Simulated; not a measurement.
# EuSi2Mn2, r2SCAN: a self-consistent calculation at fixed positions

Program: an electronic-structure code (development build), plane waves with its own PAW datasets. The cell is a known structure type with other elements put in, at an estimated volume. It was generated, and needn't be a real material.

## Input

Lengths are in Å, energies in eV and positions fractional. Keys for the starting density, mixing and convergence are left out.

```yaml
crystal:
  lattice:
    - [0.0, 4.061328, 0.0]
    - [4.061328, 0.0, 0.0]
    - [2.030664, 2.030664, -5.415103]
  atoms:
    - { symbol: Eu, position: [0.0, 0.0, 0.0] }
    - { symbol: Si, position: [0.372, 0.372, 0.256] }
    - { symbol: Si, position: [0.628, 0.628, 0.744] }
    - { symbol: Mn, position: [0.75, 0.25, 0.5] }
    - { symbol: Mn, position: [0.25, 0.75, 0.5] }
kpoints:
  mp_grid: { grid: [5, 5, 4], shift: [0.5, 0.5, 0.0] }
magnetization:
  spin_polarized: false
scf:
  occupations: { method: fermi_dirac }
  lower_state_search: standard
hamiltonian:
  pseudopotentials: { kind: paw }
  xc: r2scan
basis:
  ecutwfc: 500
```

## Result

- Free energy: -17859.6921 eV per cell, -3571.9384 eV per atom (its zero depends on the PAW datasets)
- Energy extrapolated to zero smearing: -17859.5295 eV per cell
- Valence electrons: 55
- k-points at the start of the run: 51 (the crystal's symmetry wasn't imposed)
- Spin: not polarised

Electrons near each atom are the smooth valence density's integral over a sphere (radii in Å: Eu 1.40, Si 1.40, Mn 1.40). The spheres may overlap, only waves up to 11 Å⁻¹ are summed, and the values aren't ionic charges.

| Atom | Electrons |
|---|---|
| Eu 1 | 14.65 |
| Si 2 | 3.56 |
| Si 3 | 3.56 |
| Mn 4 | 14.62 |
| Mn 5 | 14.62 |

Long-wave Fourier components of the smooth valence density, as its integral over the cell times exp(-iG·r), in electrons:

| h k l | d, Å | Re | Im |
|---|---|---|---|
| 0 0 1 | 5.415 | -13.1 | 0.00 |
| 0 1 0 | 3.803 | 8.97 | 0.00 |
| 0 1 1 | 3.803 | 8.97 | 0.00 |
| 1 0 0 | 3.803 | 8.97 | 0.00 |
| 1 0 1 | 3.803 | 8.97 | 0.00 |
| 1 1 1 | 2.872 | -9.16 | 0.00 |
| 1 -1 0 | 2.872 | -9.16 | 0.00 |
| 0 0 2 | 2.708 | 26.4 | 0.00 |
| 0 1 2 | 2.698 | 9.79 | 0.00 |
| 0 1 -1 | 2.698 | 9.78 | 0.00 |
| 1 0 2 | 2.698 | 9.78 | 0.00 |
| 1 0 -1 | 2.698 | 9.78 | 0.00 |
| 1 1 0 | 2.537 | 26.5 | 0.00 |
| 1 1 2 | 2.537 | 26.5 | 0.00 |

This state isn't known to be the ground state.
